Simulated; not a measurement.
# Sn2P2, a composed functional: a self-consistent calculation at fixed positions

Program: an electronic-structure code (development build), plane waves with its own PAW datasets. The cell is strained, with displaced atoms. It was generated, and needn't be a real material.

## Input

Lengths are in Å, energies in eV and positions fractional. Keys for the starting density, mixing and convergence are left out.

```yaml
crystal:
  lattice:
    - [-1.898312, 1.914396, 3.031494]
    - [3.898174, 0.044617, 0.036577]
    - [1.987547, 5.859423, -3.04884]
  atoms:
    - { symbol: Sn, position: [0.006761, 0.002984, 0.005962] }
    - { symbol: Sn, position: [0.490452, 0.990605, 0.501641] }
    - { symbol: P, position: [0.130243, 0.429312, 0.268277] }
    - { symbol: P, position: [0.629657, 0.410762, 0.782632] }
kpoints:
  mp_grid: { grid: [3, 4, 2], shift: [0, 0, 0] }
magnetization:
  spin_polarized: false
scf:
  occupations: { method: fermi_dirac }
hamiltonian:
  pseudopotentials: { kind: paw }
  xc: { preset: r2scan0, exx: 0.172 }
basis:
  ecutwfc: 500
```

## Result

The hybrid ran on the mesh above. Its free energy and density were then corrected to a 5×5×3 mesh, by adding the change that an r2SCAN run showed between the two meshes.

- Free energy: -13594.8781 eV per cell, -3398.7195 eV per atom (its zero depends on the PAW datasets)
- Valence electrons: 38
- k-points at the start of the run: 14
- Spin: not polarised

Electrons near each atom are the smooth valence density's integral over a sphere (radii in Å: Sn 1.40, P 1.39). The spheres may overlap, only waves up to 11 Å⁻¹ are summed, and the values aren't ionic charges.

| Atom | Electrons |
|---|---|
| Sn 1 | 12.18 |
| Sn 2 | 12.12 |
| P 3 | 4.44 |
| P 4 | 4.42 |

Long-wave Fourier components of the smooth valence density, as its integral over the cell times exp(-iG·r), in electrons:

| h k l | d, Å | Re | Im |
|---|---|---|---|
| 0 0 1 | 6.572 | 0.35 | -0.39 |
| 1 0 0 | 3.600 | 0.00 | -0.96 |
| 0 1 1 | 3.392 | 0.05 | -0.91 |
| 0 1 0 | 3.313 | 13.7 | -1.72 |
| 1 -1 0 | 3.306 | -0.23 | -0.28 |
| 0 0 2 | 3.286 | 13.4 | 0.51 |
| 1 0 1 | 3.272 | 13.9 | -2.59 |
| 1 -1 -1 | 3.257 | 13.5 | -1.44 |
| 1 0 -1 | 3.054 | 18.7 | 3.54 |
| 0 1 2 | 2.784 | 18.0 | 0.13 |
| 1 -1 1 | 2.721 | 17.6 | -0.26 |
| 0 1 -1 | 2.658 | -0.20 | -0.54 |
| 1 -1 -2 | 2.642 | -0.08 | 0.17 |
| 1 0 2 | 2.532 | -0.21 | -1.18 |

This state isn't known to be the ground state.
